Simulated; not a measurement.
# S6Ag2Cl2SbBi3, r2SCAN: a self-consistent calculation at fixed positions

Program: an electronic-structure code (development build), plane waves with its own PAW datasets. The cell is a crystal's, with a point defect. It was generated, and needn't be a real material.

## Input

Lengths are in Å, energies in eV and positions fractional. Keys for the starting density, mixing and convergence are left out.

```yaml
crystal:
  lattice:
    - [7.63628, -0.011452, 0.04695]
    - [-0.005898, 3.958143, -0.010475]
    - [-2.364448, -0.023978, 10.236294]
  atoms:
    - { symbol: S, position: [0.050138, 0.247257, 0.128909] }
    - { symbol: S, position: [0.922348, 0.80568, 0.822687] }
    - { symbol: Ag, position: [0.070308, 0.286329, 0.399112] }
    - { symbol: Ag, position: [0.953519, 0.756169, 0.575937] }
    - { symbol: S, position: [0.675782, 0.245244, 0.590526] }
    - { symbol: S, position: [0.328444, 0.749179, 0.403339] }
    - { symbol: S, position: [0.201019, 0.276111, 0.666823] }
    - { symbol: S, position: [0.811649, 0.795275, 0.363009] }
    - { symbol: Cl, position: [0.605143, 0.252268, 0.883508] }
    - { symbol: Cl, position: [0.408775, 0.760179, 0.095808] }
    - { symbol: Sb, position: [0.550778, 0.225271, 0.351699] }
    - { symbol: Bi, position: [0.454409, 0.713759, 0.64329] }
    - { symbol: Bi, position: [0.183895, 0.22654, 0.915739] }
    - { symbol: Bi, position: [0.832966, 0.738514, 0.095521] }
kpoints:
  mp_grid: { grid: [3, 5, 2], shift: [0.0, 0.0, 0.0] }
magnetization:
  spin_polarized: false
scf:
  occupations: { method: gaussian, width: 0.0341 }
  lower_state_search: "off"
hamiltonian:
  pseudopotentials: { kind: paw }
  xc: r2scan
basis:
  ecutwfc: 500
```

## Result

- Free energy: -66547.3689 eV per cell, -4753.3835 eV per atom (its zero depends on the PAW datasets)
- Energy extrapolated to zero smearing: -66547.3689 eV per cell
- Valence electrons: 148
- k-points at the start of the run: 16
- Spin: not polarised

Electrons near each atom are the smooth valence density's integral over a sphere (radii in Å: S 1.32, Ag 1.40, Cl 1.28, Sb 1.40, Bi 1.40). The spheres may overlap, only waves up to 11 Å⁻¹ are summed, and the values aren't ionic charges.

| Atom | Electrons |
|---|---|
| S 1 | 5.42 |
| S 2 | 5.23 |
| Ag 3 | 17.97 |
| Ag 4 | 18.15 |
| S 5 | 5.38 |
| S 6 | 5.40 |
| S 7 | 5.39 |
| S 8 | 5.47 |
| Cl 9 | 6.20 |
| Cl 10 | 6.20 |
| Sb 11 | 12.93 |
| Bi 12 | 12.74 |
| Bi 13 | 12.65 |
| Bi 14 | 12.64 |

Long-wave Fourier components of the smooth valence density, as its integral over the cell times exp(-iG·r), in electrons:

| h k l | d, Å | Re | Im |
|---|---|---|---|
| 0 0 1 | 10.251 | -23.4 | -1.48 |
| 1 0 0 | 7.451 | 17.4 | -1.39 |
| 1 0 -1 | 6.774 | -9.94 | 1.64 |
| 1 0 1 | 5.483 | 2.07 | -2.10 |
| 0 0 2 | 5.125 | 18.1 | 1.99 |
| 1 0 -2 | 4.735 | 3.87 | -0.42 |
| 0 1 0 | 3.958 | -0.55 | -0.77 |
| 1 0 2 | 3.847 | 25.7 | -1.91 |
| 2 0 -1 | 3.777 | -22.9 | 4.41 |
| 2 0 0 | 3.725 | 24.7 | -1.82 |
| 0 1 -1 | 3.699 | 14.1 | -2.48 |
| 0 1 1 | 3.686 | -7.13 | -2.52 |
| 1 -1 0 | 3.501 | 17.5 | 0.39 |
| 1 1 0 | 3.490 | -18.6 | 4.80 |

This state isn't known to be the ground state.
